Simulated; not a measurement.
# CaMgC2O6, Hartree-Fock: a self-consistent calculation at fixed positions

Program: an electronic-structure code (development build), plane waves with its own PAW datasets. The cell is strained, with displaced atoms. It was generated, and needn't be a real material.

## Input

Lengths are in Å, energies in eV and positions fractional. Keys for the starting density, mixing and convergence are left out.

```yaml
crystal:
  lattice:
    - [2.41879, 4.156791, -0.003805]
    - [-2.363025, 4.124595, -0.098463]
    - [0.086557, -2.826048, 5.406621]
  atoms:
    - { symbol: Ca, position: [0.016982, 0.982991, 0.996071] }
    - { symbol: Mg, position: [0.501204, 0.480059, 0.508997] }
    - { symbol: C, position: [0.220725, 0.260593, 0.716442] }
    - { symbol: C, position: [0.777842, 0.738186, 0.288583] }
    - { symbol: O, position: [0.485938, 0.997946, 0.732218] }
    - { symbol: O, position: [0.287765, 0.476787, 0.732803] }
    - { symbol: O, position: [0.974989, 0.25884, 0.756162] }
    - { symbol: O, position: [0.544596, 0.042548, 0.282324] }
    - { symbol: O, position: [0.679759, 0.478873, 0.232735] }
    - { symbol: O, position: [0.019628, 0.745754, 0.238758] }
kpoints:
  mp_grid: { grid: [3, 3, 2], shift: [0, 0, 0] }
magnetization:
  spin_polarized: false
scf:
  occupations: { method: gaussian, width: 0.0156 }
hamiltonian:
  pseudopotentials: { kind: paw }
  xc: hf
basis:
  ecutwfc: 420
```

## Result

The hybrid ran on the mesh above. Its free energy and density were then corrected to a 5×5×4 mesh, by adding the change that a PBE run showed between the two meshes.

- Free energy: -7565.5042 eV per cell, -756.5504 eV per atom (its zero depends on the PAW datasets)
- Valence electrons: 64
- k-points at the start of the run: 10
- Spin: not polarised

Electrons near each atom are the smooth valence density's integral over a sphere (radii in Å: Ca 1.40, Mg 1.40, C 1.06, O 0.95). The spheres may overlap, only waves up to 11 Å⁻¹ are summed, and the values aren't ionic charges.

| Atom | Electrons |
|---|---|
| Ca 1 | 8.51 |
| Mg 2 | 9.45 |
| C 3 | 6.40 |
| C 4 | 5.18 |
| O 5 | 6.15 |
| O 6 | 6.30 |
| O 7 | 6.09 |
| O 8 | 6.09 |
| O 9 | 5.92 |
| O 10 | 6.02 |

Long-wave Fourier components of the smooth valence density, as the integral over the cell of the density times exp(-iG·r), in electrons:

| h k l | d, Å | Re | Im |
|---|---|---|---|
| 0 0 1 | 5.368 | -3.14 | 0.80 |
| 1 0 0 | 4.053 | -3.64 | 0.15 |
| 1 1 -1 | 4.034 | -2.67 | 0.28 |
| 0 1 0 | 3.942 | -1.76 | -3.06 |
| 0 1 -1 | 3.734 | -0.84 | 2.16 |
| 1 0 -1 | 3.666 | 1.71 | -0.48 |
| 1 1 0 | 3.645 | 4.35 | 3.77 |
| 1 0 1 | 2.927 | 26.4 | 0.37 |
| 1 1 -2 | 2.923 | 19.8 | 0.23 |
| 0 1 1 | 2.813 | 21.7 | 1.62 |
| 0 0 2 | 2.684 | -16.0 | -1.76 |
| 0 1 -2 | 2.595 | -0.49 | -1.58 |
| 1 0 -2 | 2.521 | 1.83 | -1.51 |
| 1 1 1 | 2.512 | 3.59 | -3.77 |

This state isn't known to be the ground state.
